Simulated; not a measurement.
# Hg2Na2Pb2, PBE: a self-consistent calculation at fixed positions

Program: an electronic-structure code (development build), plane waves with its own PAW datasets. The cell is a known structure type with other elements put in, then strained and with its atoms displaced. It was generated, and needn't be a real material.

## Input

Lengths are in Å, energies in eV and positions fractional. Keys for the starting density, mixing and convergence are left out.

```yaml
crystal:
  lattice:
    - [4.635887, 0.046969, -0.017587]
    - [-2.277267, 4.131947, -0.024207]
    - [-0.026393, -0.057185, 7.180635]
  atoms:
    - { symbol: Hg, position: [0.347546, 0.640773, 0.252132] }
    - { symbol: Hg, position: [0.679519, 0.361711, 0.752891] }
    - { symbol: Na, position: [0.972895, 0.989689, 0.001408] }
    - { symbol: Na, position: [0.00878, 0.97464, 0.513453] }
    - { symbol: Pb, position: [0.267655, 0.627827, 0.747121] }
    - { symbol: Pb, position: [0.684096, 0.352527, 0.221496] }
kpoints:
  mp_grid: { grid: [5, 4, 3], shift: [0.5, 0.5, 0.0] }
magnetization:
  spin_polarized: false
scf:
  occupations: { method: fermi_dirac }
  lower_state_search: "off"
hamiltonian:
  pseudopotentials: { kind: paw }
  xc: pbe
basis:
  ecutwfc: 420
```

## Result

- Free energy: -54411.1597 eV per cell, -9068.5266 eV per atom (its zero depends on the PAW datasets)
- Energy extrapolated to zero smearing: -54411.1431 eV per cell
- Valence electrons: 86
- k-points at the start of the run: 30
- Spin: not polarised

Electrons near each atom are the smooth valence density's integral over a sphere (radii in Å: Hg 1.40, Na 1.40, Pb 1.40). The spheres may overlap, only waves up to 11 Å⁻¹ are summed, and the values aren't ionic charges.

| Atom | Electrons |
|---|---|
| Hg 1 | 18.80 |
| Hg 2 | 18.87 |
| Na 3 | 8.37 |
| Na 4 | 8.34 |
| Pb 5 | 12.32 |
| Pb 6 | 12.25 |

Long-wave Fourier components of the smooth valence density, as its integral over the cell times exp(-iG·r), in electrons:

| h k l | d, Å | Re | Im |
|---|---|---|---|
| 0 0 1 | 7.180 | 2.08 | 0.83 |
| 0 1 0 | 4.154 | -17.7 | 1.04 |
| 1 0 0 | 4.082 | -5.71 | 1.39 |
| 1 -1 0 | 4.014 | -6.70 | -0.96 |
| 0 1 -1 | 3.621 | -9.28 | -1.84 |
| 0 0 2 | 3.590 | -31.5 | -3.86 |
| 0 1 1 | 3.571 | 7.68 | -2.93 |
| 1 0 -1 | 3.571 | 7.01 | -1.54 |
| 1 0 1 | 3.527 | -8.35 | 8.63 |
| 1 -1 1 | 3.506 | 11.8 | -2.49 |
| 1 -1 -1 | 3.502 | -12.9 | 3.23 |
| 0 1 -2 | 2.738 | 37.2 | 1.53 |
| 1 0 -2 | 2.715 | 25.4 | 1.23 |
| 0 1 2 | 2.695 | 33.8 | 1.40 |

This state isn't known to be the ground state.
